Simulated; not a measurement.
# Te2Ni3O6Br2, PBE: a self-consistent calculation at fixed positions

Program: an electronic-structure code (development build), plane waves with its own PAW datasets. The cell is a known structure type with other elements put in, then strained and with its atoms displaced. It was generated, and needn't be a real material.

## Input

Lengths are in Å, energies in eV and positions fractional. Keys for the starting density, mixing and convergence are left out.

```yaml
crystal:
  lattice:
    - [-8.164406, 0.000785, -0.089972]
    - [-1.337425, -3.092888, 4.476671]
    - [-1.338026, 3.185501, 4.541867]
  atoms:
    - { symbol: Te, position: [0.803042, 0.672704, 0.622335] }
    - { symbol: Te, position: [0.237184, 0.330736, 0.334192] }
    - { symbol: Ni, position: [0.59471, 0.137265, 0.10332] }
    - { symbol: Ni, position: [0.362406, 0.92345, 0.881049] }
    - { symbol: O, position: [0.625705, 0.404087, 0.784138] }
    - { symbol: O, position: [0.372442, 0.213471, 0.627341] }
    - { symbol: O, position: [0.350994, 0.574473, 0.25861] }
    - { symbol: O, position: [0.615045, 0.772302, 0.420803] }
    - { symbol: Ni, position: [0.512369, 0.541762, 0.458392] }
    - { symbol: O, position: [0.366416, 0.174995, 0.110738] }
    - { symbol: O, position: [0.639375, 0.86033, 0.866595] }
    - { symbol: Br, position: [0.852167, 0.244546, 0.204135] }
    - { symbol: Br, position: [0.128281, 0.840733, 0.793724] }
kpoints:
  mp_grid: { grid: [3, 4, 4], shift: [0.0, 0.0, 0.0] }
magnetization:
  spin_polarized: false
scf:
  occupations: { method: cold, width: 0.0697 }
  lower_state_search: "off"
hamiltonian:
  pseudopotentials: { kind: paw }
  xc: pbe
basis:
  ecutwfc: 420
```

## Result

- Free energy: -40439.3068 eV per cell, -3110.7159 eV per atom (its zero depends on the PAW datasets)
- Energy extrapolated to zero smearing: -40439.3065 eV per cell
- Valence electrons: 136
- k-points at the start of the run: 26
- Spin: not polarised

Electrons near each atom are the smooth valence density's integral over a sphere (radii in Å: Te 1.40, Ni 1.38, O 0.95, Br 1.40). The spheres may overlap, only waves up to 11 Å⁻¹ are summed, and the values aren't ionic charges.

| Atom | Electrons |
|---|---|
| Te 1 | 14.06 |
| Te 2 | 15.21 |
| Ni 3 | 17.86 |
| Ni 4 | 17.94 |
| O 5 | 5.58 |
| O 6 | 5.71 |
| O 7 | 5.93 |
| O 8 | 5.82 |
| Ni 9 | 18.54 |
| O 10 | 5.78 |
| O 11 | 5.48 |
| Br 12 | 6.04 |
| Br 13 | 6.14 |

Long-wave Fourier components of the smooth valence density, as its integral over the cell times exp(-iG·r), in electrons:

| h k l | d, Å | Re | Im |
|---|---|---|---|
| 1 0 0 | 7.853 | -51.8 | -3.05 |
| 0 0 1 | 5.208 | -3.44 | -3.21 |
| 0 1 0 | 5.108 | -1.28 | -2.52 |
| 1 0 1 | 4.683 | -10.6 | 1.19 |
| 1 1 0 | 4.632 | -13.8 | -1.55 |
| 0 1 1 | 4.523 | 12.0 | -0.66 |
| 1 1 1 | 4.487 | 19.2 | 1.49 |
| 1 0 -1 | 4.063 | 2.69 | -9.79 |
| 1 -1 0 | 4.001 | 9.16 | -9.97 |
| 2 0 0 | 3.926 | -5.74 | 3.30 |
| 1 -1 -1 | 3.524 | -72.6 | -4.79 |
| 2 1 1 | 3.473 | -0.95 | -9.54 |
| 2 0 1 | 3.395 | -9.23 | -5.50 |
| 2 1 0 | 3.384 | -7.49 | 2.58 |

This state isn't known to be the ground state.
